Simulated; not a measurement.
# Pu2N2, PBE +U: a self-consistent calculation at fixed positions

Program: an electronic-structure code (development build), plane waves with its own PAW datasets. The cell is a known structure type with other elements put in, at an estimated volume. It was generated, and needn't be a real material.

## Input

Lengths are in Å, energies in eV and positions fractional. Keys for the starting density, mixing and convergence are left out.

```yaml
crystal:
  lattice:
    - [5.12409565, 2.56204783, 2.56204783]
    - [2.56204783, 5.12409565, 2.56204783]
    - [2.56204783, 2.56204783, 5.12409565]
  atoms:
    - { symbol: Pu, position: [0.0, 0.0, 0.0], spin: 5.0 }
    - { symbol: Pu, position: [0.5, 0.5, 0.5], spin: 5.0 }
    - { symbol: "N", position: [0.25, 0.25, 0.25] }
    - { symbol: "N", position: [0.75, 0.75, 0.75] }
kpoints:
  mp_grid: { grid: [6, 6, 6], shift: [0.0, 0.0, 0.0] }
magnetization:
  spin_polarized: true
scf:
  occupations: { method: gaussian, width: 0.0425 }
hamiltonian:
  pseudopotentials: { kind: paw }
  xc: pbe
  hubbard:
    sites: [{ species: Pu, l: f, u_eff: 7.11 }]
    projectors: all-electron-ortho-atomic
basis:
  ecutwfc: 420
```

## Result

- Free energy: -30912.8565 eV per cell, -7728.2141 eV per atom (its zero depends on the PAW datasets)
- Energy extrapolated to zero smearing: -30912.8563 eV per cell
- Valence electrons: 42
- k-points at the start of the run: 112 (the crystal's symmetry wasn't imposed)
- Spin: collinear
- Total spin moment of the cell: about 10.0 μB

Electrons near each atom are the smooth valence density's integral over a sphere (radii in Å: Pu 1.40, N 1.02). The spheres may overlap, only waves up to 11 Å⁻¹ are summed, and the values aren't ionic charges. The spin moments are the program's own, from other spheres that don't overlap.

| Atom | Electrons | Spin moment, μB |
|---|---|---|
| Pu 1 | 13.23 | 4.55 |
| Pu 2 | 13.23 | 4.55 |
| N 3 | 4.79 | -0.22 |
| N 4 | 4.79 | -0.22 |

Long-wave Fourier components of the smooth valence density, as the integral over the cell of the density times exp(-iG·r), in electrons:

| h k l | d, Å | Re | Im |
|---|---|---|---|
| 2 2 2 | 2.958 | 7.72 | 0.00 |
| 0 1 1 | 2.958 | 7.72 | 0.00 |
| 1 0 1 | 2.958 | 7.72 | 0.00 |
| 1 1 0 | 2.958 | 7.72 | 0.00 |
| 2 1 1 | 2.562 | 17.8 | 0.00 |
| 1 1 2 | 2.562 | 17.9 | 0.00 |
| 1 2 1 | 2.562 | 17.8 | 0.00 |
| 3 2 3 | 1.812 | 8.46 | 0.00 |
| 3 3 2 | 1.812 | 8.56 | 0.00 |
| 2 3 3 | 1.812 | 8.46 | 0.00 |
| 0 1 -1 | 1.812 | 8.46 | 0.00 |
| 1 0 -1 | 1.812 | 8.46 | 0.00 |
| 1 -1 0 | 1.812 | 8.55 | 0.00 |
| 3 3 4 | 1.545 | 0.58 | 0.00 |

This state isn't known to be the ground state. An open f shell has many self-consistent states, and a run often ends in a higher one.
